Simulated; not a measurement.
# Cs4As6, r2SCAN: a self-consistent calculation at fixed positions

Program: an electronic-structure code (development build), plane waves with its own PAW datasets. The cell is a known structure type with other elements put in, at an estimated volume. It was generated, and needn't be a real material.

## Input

Lengths are in Å, energies in eV and positions fractional. Keys for the starting density, mixing and convergence are left out.

```yaml
crystal:
  lattice:
    - [-5.085387, 0.0, 4.813065]
    - [5.085387, 0.0, 4.813065]
    - [0.0, 7.648989, 4.813065]
  atoms:
    - { symbol: Cs, position: [0.75, 0.25, 0.5] }
    - { symbol: Cs, position: [0.25, 0.75, 0.5] }
    - { symbol: As, position: [0.1246, 0.1246, 0.1424] }
    - { symbol: As, position: [0.267, 0.267, 0.8576] }
    - { symbol: As, position: [0.8754, 0.8754, 0.8576] }
    - { symbol: As, position: [0.733, 0.733, 0.1424] }
    - { symbol: As, position: [0.8565, 0.8565, 0.287] }
    - { symbol: As, position: [0.1435, 0.1435, 0.713] }
    - { symbol: Cs, position: [0.71227, 0.28773, 0.0] }
    - { symbol: Cs, position: [0.28773, 0.71227, 0.0] }
kpoints:
  mp_grid: { grid: [3, 3, 3], shift: [0.0, 0.0, 0.5] }
magnetization:
  spin_polarized: false
scf:
  occupations: { method: fermi_dirac }
  lower_state_search: "off"
hamiltonian:
  pseudopotentials: { kind: paw }
  xc: r2scan
basis:
  ecutwfc: 500
```

## Result

- Free energy: -51935.3819 eV per cell, -5193.5382 eV per atom (its zero depends on the PAW datasets)
- Energy extrapolated to zero smearing: -51935.3812 eV per cell
- Valence electrons: 126
- k-points at the start of the run: 8
- Spin: not polarised

Electrons near each atom are the smooth valence density's integral over a sphere (radii in Å: Cs 1.40, As 1.40). The spheres may overlap, only waves up to 11 Å⁻¹ are summed, and the values aren't ionic charges.

| Atom | Electrons |
|---|---|
| Cs 1 | 6.69 |
| Cs 2 | 6.69 |
| As 3 | 14.50 |
| As 4 | 14.50 |
| As 5 | 14.50 |
| As 6 | 14.50 |
| As 7 | 14.48 |
| As 8 | 14.48 |
| Cs 9 | 6.70 |
| Cs 10 | 6.70 |

Long-wave Fourier components of the smooth valence density, as its integral over the cell times exp(-iG·r), in electrons:

| h k l | d, Å | Re | Im |
|---|---|---|---|
| 0 0 1 | 7.649 | 28.7 | 0.00 |
| 1 0 0 | 6.359 | 30.1 | 0.00 |
| 1 0 1 | 6.359 | 30.1 | 0.00 |
| 0 1 0 | 6.359 | 30.1 | 0.00 |
| 0 1 1 | 6.359 | 30.1 | 0.00 |
| 1 -1 0 | 5.085 | 55.0 | 0.00 |
| 1 1 1 | 4.813 | -14.3 | 0.00 |
| 1 -1 -1 | 4.235 | 25.5 | 0.00 |
| 1 -1 1 | 4.235 | 25.5 | 0.00 |
| 1 0 -1 | 4.120 | -20.5 | 0.00 |
| 0 1 2 | 4.120 | -20.5 | 0.00 |
| 0 1 -1 | 4.120 | -20.5 | 0.00 |
| 1 0 2 | 4.120 | -20.5 | 0.00 |
| 1 1 0 | 4.074 | -9.95 | 0.00 |

This state isn't known to be the ground state.
